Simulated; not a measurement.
# Mg2Zn2Ag4N, r2SCAN: a self-consistent calculation at fixed positions

Program: an electronic-structure code (development build), plane waves with its own PAW datasets. The cell is a crystal's, with a point defect. It was generated, and needn't be a real material.

## Input

Lengths are in Å, energies in eV and positions fractional. Keys for the starting density, mixing and convergence are left out.

```yaml
crystal:
  lattice:
    - [-3.346899, 0.03323, 3.311262]
    - [3.243585, -0.002934, 3.207948]
    - [-0.036165, 6.633505, 0.030296]
  atoms:
    - { symbol: Mg, position: [0.982274, 0.006943, 0.002421] }
    - { symbol: Mg, position: [0.528641, 0.490955, 0.509853] }
    - { symbol: Zn, position: [0.985634, 0.0008, 0.476936] }
    - { symbol: Zn, position: [0.493117, 0.493289, 0.008017] }
    - { symbol: Ag, position: [0.979353, 0.499822, 0.236899] }
    - { symbol: Ag, position: [0.514911, 0.007089, 0.74895] }
    - { symbol: Ag, position: [0.969944, 0.552156, 0.756879] }
    - { symbol: Ag, position: [0.475725, 0.97634, 0.248723] }
    - { symbol: "N", position: [0.111232, 0.104197, 0.277258] }
kpoints:
  mp_grid: { grid: [4, 4, 3], shift: [0.0, 0.5, 0.5] }
magnetization:
  spin_polarized: false
scf:
  occupations: { method: fermi_dirac }
  lower_state_search: "off"
hamiltonian:
  pseudopotentials: { kind: paw }
  xc: r2scan
total_charge: -2
basis:
  ecutwfc: 500
```

## Result

- Free energy: -41272.6055 eV per cell, -4585.8451 eV per atom (its zero depends on the PAW datasets)
- Energy extrapolated to zero smearing: -41272.5617 eV per cell
- Valence electrons: 127
- k-points at the start of the run: 24
- Spin: not polarised

Electrons near each atom are the smooth valence density's integral over a sphere (radii in Å: Mg 1.40, Zn 1.40, Ag 1.40, N 1.02). The spheres may overlap, only waves up to 11 Å⁻¹ are summed, and the values aren't ionic charges.

| Atom | Electrons |
|---|---|
| Mg 1 | 9.44 |
| Mg 2 | 9.12 |
| Zn 3 | 12.75 |
| Zn 4 | 11.33 |
| Ag 5 | 18.55 |
| Ag 6 | 18.25 |
| Ag 7 | 18.26 |
| Ag 8 | 18.71 |
| N 9 | 5.64 |

Long-wave Fourier components of the smooth valence density, as its integral over the cell times exp(-iG·r), in electrons:

| h k l | d, Å | Re | Im |
|---|---|---|---|
| 0 0 1 | 6.633 | 1.57 | -6.18 |
| 1 0 0 | 4.707 | 3.17 | 4.32 |
| 0 1 0 | 4.562 | 4.05 | 2.81 |
| 1 0 1 | 3.865 | -9.04 | -5.89 |
| 1 0 -1 | 3.814 | 4.82 | 3.59 |
| 0 1 -1 | 3.761 | -1.27 | 4.09 |
| 0 1 1 | 3.757 | -9.77 | -3.34 |
| 0 0 2 | 3.317 | -25.3 | 0.20 |
| 1 -1 0 | 3.294 | -16.1 | -7.70 |
| 1 1 0 | 3.258 | -19.5 | -4.50 |
| 1 -1 1 | 2.963 | 2.21 | -1.65 |
| 1 -1 -1 | 2.938 | -5.80 | 4.80 |
| 1 1 1 | 2.935 | -13.4 | -0.69 |
| 1 1 -1 | 2.914 | 10.3 | 4.32 |

This state isn't known to be the ground state.
